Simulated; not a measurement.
# HfF6Rb2, r2SCANh: a self-consistent calculation at fixed positions

Program: an electronic-structure code (development build), plane waves with its own PAW datasets. The cell matches entry 1534288 of the Crystallography Open Database, at 1.020 times its volume per atom.

## Input

Lengths are in Å, energies in eV and positions fractional. Keys for the starting density, mixing and convergence are left out.

```yaml
crystal:
  lattice:
    - [6.174303, 0.0, 0.0]
    - [-3.087152, 5.347104, 0.0]
    - [0.0, 0.0, 4.846637]
  atoms:
    - { symbol: Hf, position: [0.0, 0.0, 0.0] }
    - { symbol: F, position: [0.167, 0.833, 0.206] }
    - { symbol: F, position: [0.167, 0.334, 0.206] }
    - { symbol: F, position: [0.666, 0.833, 0.206] }
    - { symbol: F, position: [0.833, 0.167, 0.794] }
    - { symbol: F, position: [0.334, 0.167, 0.794] }
    - { symbol: F, position: [0.833, 0.666, 0.794] }
    - { symbol: Rb, position: [0.3333, 0.6667, 0.691] }
    - { symbol: Rb, position: [0.6667, 0.3333, 0.309] }
kpoints:
  mp_grid: { grid: [2, 2, 3], shift: [0, 0, 0] }
magnetization:
  spin_polarized: false
scf:
  occupations: { method: gaussian, width: 0.1298 }
hamiltonian:
  pseudopotentials: { kind: paw }
  xc: r2scanh
basis:
  ecutwfc: 500
```

## Result

The hybrid ran on the mesh above. Its free energy and density were then corrected to a 4×4×4 mesh, by adding the change that an r2SCAN run showed between the two meshes.

- Free energy: -27160.0846 eV per cell, -3017.7872 eV per atom (its zero depends on the PAW datasets)
- Valence electrons: 86
- k-points at the start of the run: 6
- Spin: not polarised

Electrons near each atom are the smooth valence density's integral over a sphere (radii in Å: Hf 1.40, F 0.96, Rb 1.40). The spheres may overlap, only waves up to 11 Å⁻¹ are summed, and the values aren't ionic charges.

| Atom | Electrons |
|---|---|
| Hf 1 | 24.20 |
| F 2 | 6.76 |
| F 3 | 6.76 |
| F 4 | 6.76 |
| F 5 | 6.76 |
| F 6 | 6.76 |
| F 7 | 6.76 |
| Rb 8 | 7.45 |
| Rb 9 | 7.45 |

Long-wave Fourier components of the smooth valence density, as its integral over the cell times exp(-iG·r), in electrons:

| h k l | d, Å | Re | Im |
|---|---|---|---|
| 1 -1 0 | 5.347 | 21.8 | 0.00 |
| 0 1 0 | 5.347 | 21.8 | 0.00 |
| 1 0 0 | 5.347 | 21.8 | 0.00 |
| 0 0 1 | 4.847 | 27.5 | 0.00 |
| 1 -1 1 | 3.591 | 24.3 | 0.00 |
| 1 -1 -1 | 3.591 | 20.7 | 0.00 |
| 0 1 1 | 3.591 | 24.3 | 0.00 |
| 0 1 -1 | 3.591 | 20.7 | 0.00 |
| 1 0 1 | 3.591 | 20.7 | 0.00 |
| 1 0 -1 | 3.591 | 24.3 | 0.00 |
| 1 -2 0 | 3.087 | 14.9 | 0.00 |
| 2 -1 0 | 3.087 | 14.9 | 0.00 |
| 1 1 0 | 3.087 | 14.9 | 0.00 |
| 2 -2 0 | 2.674 | -3.14 | 0.00 |

This state isn't known to be the ground state.
